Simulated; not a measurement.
# Yb2Ge4Pd4As, PBE: a self-consistent calculation at fixed positions

Program: an electronic-structure code (development build), plane waves with its own PAW datasets. The cell is a crystal's, with a point defect. It was generated, and needn't be a real material.

## Input

Lengths are in Å, energies in eV and positions fractional. Keys for the starting density, mixing and convergence are left out.

```yaml
crystal:
  lattice:
    - [-2.253897, 2.214233, 5.243179]
    - [4.471638, 0.055674, -0.039336]
    - [2.365244, 6.607859, -5.180556]
  atoms:
    - { symbol: Yb, position: [0.99725, 0.993935, 0.000539] }
    - { symbol: Yb, position: [0.500676, 0.010719, 0.495328] }
    - { symbol: Ge, position: [0.071471, 0.386642, 0.309322] }
    - { symbol: Ge, position: [0.560485, 0.36327, 0.810083] }
    - { symbol: Ge, position: [0.434882, 0.624255, 0.187322] }
    - { symbol: Ge, position: [0.941336, 0.62901, 0.684685] }
    - { symbol: Pd, position: [0.120803, 0.250152, 0.624056] }
    - { symbol: Pd, position: [0.626505, 0.258841, 0.124638] }
    - { symbol: Pd, position: [0.375495, 0.751909, 0.875641] }
    - { symbol: Pd, position: [0.880482, 0.743999, 0.381931] }
    - { symbol: As, position: [0.727372, 0.145716, 0.752643] }
kpoints:
  mp_grid: { grid: [4, 5, 3], shift: [0.5, 0.0, 0.0] }
magnetization:
  spin_polarized: false
scf:
  occupations: { method: fermi_dirac }
  lower_state_search: "off"
hamiltonian:
  pseudopotentials: { kind: paw }
  xc: pbe
basis:
  ecutwfc: 420
```

## Result

- Free energy: -77517.0913 eV per cell, -7047.0083 eV per atom (its zero depends on the PAW datasets)
- Energy extrapolated to zero smearing: -77516.9581 eV per cell
- Valence electrons: 191
- k-points at the start of the run: 30
- Spin: not polarised

Electrons near each atom are the smooth valence density's integral over a sphere (radii in Å: Yb 1.40, Ge 1.40, Pd 1.40, As 1.40). The spheres may overlap, only waves up to 11 Å⁻¹ are summed, and the values aren't ionic charges.

| Atom | Electrons |
|---|---|
| Yb 1 | 22.15 |
| Yb 2 | 22.17 |
| Ge 3 | 13.00 |
| Ge 4 | 13.88 |
| Ge 5 | 13.01 |
| Ge 6 | 13.48 |
| Pd 7 | 17.38 |
| Pd 8 | 17.33 |
| Pd 9 | 17.42 |
| Pd 10 | 17.32 |
| As 11 | 15.70 |

Long-wave Fourier components of the smooth valence density, as its integral over the cell times exp(-iG·r), in electrons:

| h k l | d, Å | Re | Im |
|---|---|---|---|
| 0 0 1 | 8.079 | -0.41 | 13.6 |
| 1 0 0 | 5.494 | -1.28 | 12.2 |
| 1 0 -1 | 5.207 | -7.13 | 1.46 |
| 1 -1 -1 | 4.135 | 12.8 | 11.6 |
| 1 0 1 | 4.082 | -7.06 | -0.72 |
| 0 1 0 | 4.081 | 12.7 | -9.82 |
| 0 0 2 | 4.040 | -4.11 | 0.47 |
| 0 1 1 | 3.948 | 10.3 | 9.78 |
| 1 -1 0 | 3.894 | -11.7 | 2.97 |
| 1 0 -2 | 3.746 | 2.25 | -7.46 |
| 1 -1 -2 | 3.499 | 10.5 | -5.04 |
| 0 1 -1 | 3.399 | -8.60 | -7.52 |
| 0 1 2 | 3.180 | 18.9 | 11.1 |
| 1 -1 1 | 3.100 | 19.7 | -7.19 |

This state isn't known to be the ground state.
